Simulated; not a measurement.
# Se2PrCs, a composed functional: a self-consistent calculation at fixed positions

Program: an electronic-structure code (development build), plane waves with its own PAW datasets. The cell is a known structure type with other elements put in, then strained and with its atoms displaced. It was generated, and needn't be a real material.

## Input

Lengths are in Å, energies in eV and positions fractional. Keys for the starting density, mixing and convergence are left out.

```yaml
crystal:
  lattice:
    - [4.236763, 0.005721, 0.089686]
    - [-2.113427, 3.913423, 0.00559]
    - [-1.95425, 1.408069, 8.134886]
  atoms:
    - { symbol: Se, position: [0.248325, 0.734477, 0.707254] }
    - { symbol: Se, position: [0.836183, 0.284937, 0.302096] }
    - { symbol: Pr, position: [0.535127, 0.518763, 0.476228] }
    - { symbol: Cs, position: [0.978916, 0.987831, 0.004632] }
kpoints:
  mp_grid: { grid: [5, 5, 3], shift: [0.0, 0.0, 0.5] }
magnetization:
  spin_polarized: false
scf:
  occupations: { method: fermi_dirac, width: 0.0444 }
  lower_state_search: "off"
hamiltonian:
  pseudopotentials: { kind: paw }
  xc: { exchange: { slater: 0.45, rpbe: 0.55 }, correlation: lda }
basis:
  ecutwfc: 420
```

## Result

- Free energy: -23446.5216 eV per cell, -5861.6304 eV per atom (its zero depends on the PAW datasets)
- Energy extrapolated to zero smearing: -23446.4378 eV per cell
- Valence electrons: 54
- k-points at the start of the run: 38
- Spin: not polarised

Electrons near each atom are the smooth valence density's integral over a sphere (radii in Å: Se 1.40, Pr 1.40, Cs 1.40). The spheres may overlap, only waves up to 11 Å⁻¹ are summed, and the values aren't ionic charges.

| Atom | Electrons |
|---|---|
| Se 1 | 15.04 |
| Se 2 | 15.20 |
| Pr 3 | 10.38 |
| Cs 4 | 6.72 |

Long-wave Fourier components of the smooth valence density, as its integral over the cell times exp(-iG·r), in electrons:

| h k l | d, Å | Re | Im |
|---|---|---|---|
| 0 0 1 | 8.156 | -12.6 | -1.56 |
| 0 0 2 | 4.078 | -9.13 | 3.30 |
| 0 1 0 | 3.851 | -6.93 | 1.45 |
| 0 1 1 | 3.757 | -10.7 | 2.46 |
| 1 0 0 | 3.712 | 3.81 | 0.37 |
| 1 -1 -1 | 3.666 | 1.73 | 1.35 |
| 1 -1 0 | 3.584 | -12.7 | 4.42 |
| 1 0 -1 | 3.518 | -13.2 | 3.83 |
| 0 1 -1 | 3.260 | 32.5 | -2.02 |
| 1 0 1 | 3.254 | 28.3 | -5.74 |
| 1 -1 -2 | 3.146 | 28.6 | -4.85 |
| 0 1 2 | 3.096 | 12.6 | -2.83 |
| 1 -1 1 | 2.997 | 5.97 | -2.23 |
| 1 0 -2 | 2.898 | 4.67 | 1.82 |

This state isn't known to be the ground state.
